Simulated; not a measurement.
# Gd2Hg2, PBE with spin-orbit coupling: a self-consistent calculation at fixed positions

Program: an electronic-structure code (development build), plane waves with its own PAW datasets. The cell matches entry 1523855 of the Crystallography Open Database, at 0.977 times its volume per atom.

## Input

Lengths are in Å, energies in eV and positions fractional. Keys for the starting density, mixing and convergence are left out.

```yaml
crystal:
  lattice:
    - [3.6900106, 0.0, 0.0]
    - [0.0, 7.3800212, 0.0]
    - [0.0, 0.0, 3.6900106]
  atoms:
    - { symbol: Gd, position: [0.0, 0.0, 0.0], spin: 7, spin_axis: [0.0, 0.0, 1.0] }
    - { symbol: Gd, position: [0.0, 0.5, 0.0], spin: 7, spin_axis: [0.0, 0.0, 1.0] }
    - { symbol: Hg, position: [0.5, 0.25, 0.5] }
    - { symbol: Hg, position: [0.5, 0.75, 0.5] }
kpoints:
  mp_grid: { grid: [5, 3, 5], shift: [0.0, 0.0, 0.0] }
magnetization:
  noncollinear: true
  spin_orbit: true
scf:
  occupations: { method: methfessel_paxton, width: 0.1651 }
hamiltonian:
  pseudopotentials: { kind: paw_fr }
  xc: pbe
basis:
  ecutwfc: 420
```

## Result

- Free energy: -46395.0475 eV per cell, -11598.7619 eV per atom (its zero depends on the PAW datasets)
- Energy extrapolated to zero smearing: -46395.0512 eV per cell
- Valence electrons: 76
- k-points at the start of the run: 18
- Spin: spinor wavefunctions
- Total spin moment of the cell: about (0.0, 0.0, 15.0) μB

Electrons near each atom are the smooth valence density's integral over a sphere (radii in Å: Gd 1.40, Hg 1.40). The spheres may overlap, only waves up to 11 Å⁻¹ are summed, and the values aren't ionic charges. The spin moments are the program's own, under a smooth weight round each atom that overlaps its neighbours', so an atom can show some of a neighbour's spin and they needn't add up to the total.

| Atom | Electrons | Spin moment (x, y, z), μB |
|---|---|---|
| Gd 1 | 15.70 | 0.00, 0.00, 6.75 |
| Gd 2 | 15.70 | 0.00, 0.00, 6.75 |
| Hg 3 | 18.71 | 0.00, 0.00, 0.04 |
| Hg 4 | 18.71 | 0.00, 0.00, 0.04 |

Long-wave Fourier components of the smooth valence density, as its integral over the cell times exp(-iG·r), in electrons:

| h k l | d, Å | Re | Im |
|---|---|---|---|
| 0 0 1 | 3.690 | -4.75 | 0.00 |
| 0 2 0 | 3.690 | -4.75 | 0.00 |
| 1 0 0 | 3.690 | -4.75 | 0.00 |
| 0 2 1 | 2.609 | 40.0 | 0.00 |
| 0 2 -1 | 2.609 | 40.0 | 0.00 |
| 1 0 1 | 2.609 | 40.0 | 0.00 |
| 1 0 -1 | 2.609 | 40.0 | 0.00 |
| 1 2 0 | 2.609 | 40.0 | 0.00 |
| 1 -2 0 | 2.609 | 40.0 | 0.00 |
| 1 2 1 | 2.130 | -2.42 | 0.00 |
| 1 2 -1 | 2.130 | -2.42 | 0.00 |
| 1 -2 1 | 2.130 | -2.42 | 0.00 |
| 1 -2 -1 | 2.130 | -2.42 | 0.00 |
| 0 0 2 | 1.845 | 24.8 | 0.00 |

This state isn't known to be the ground state.
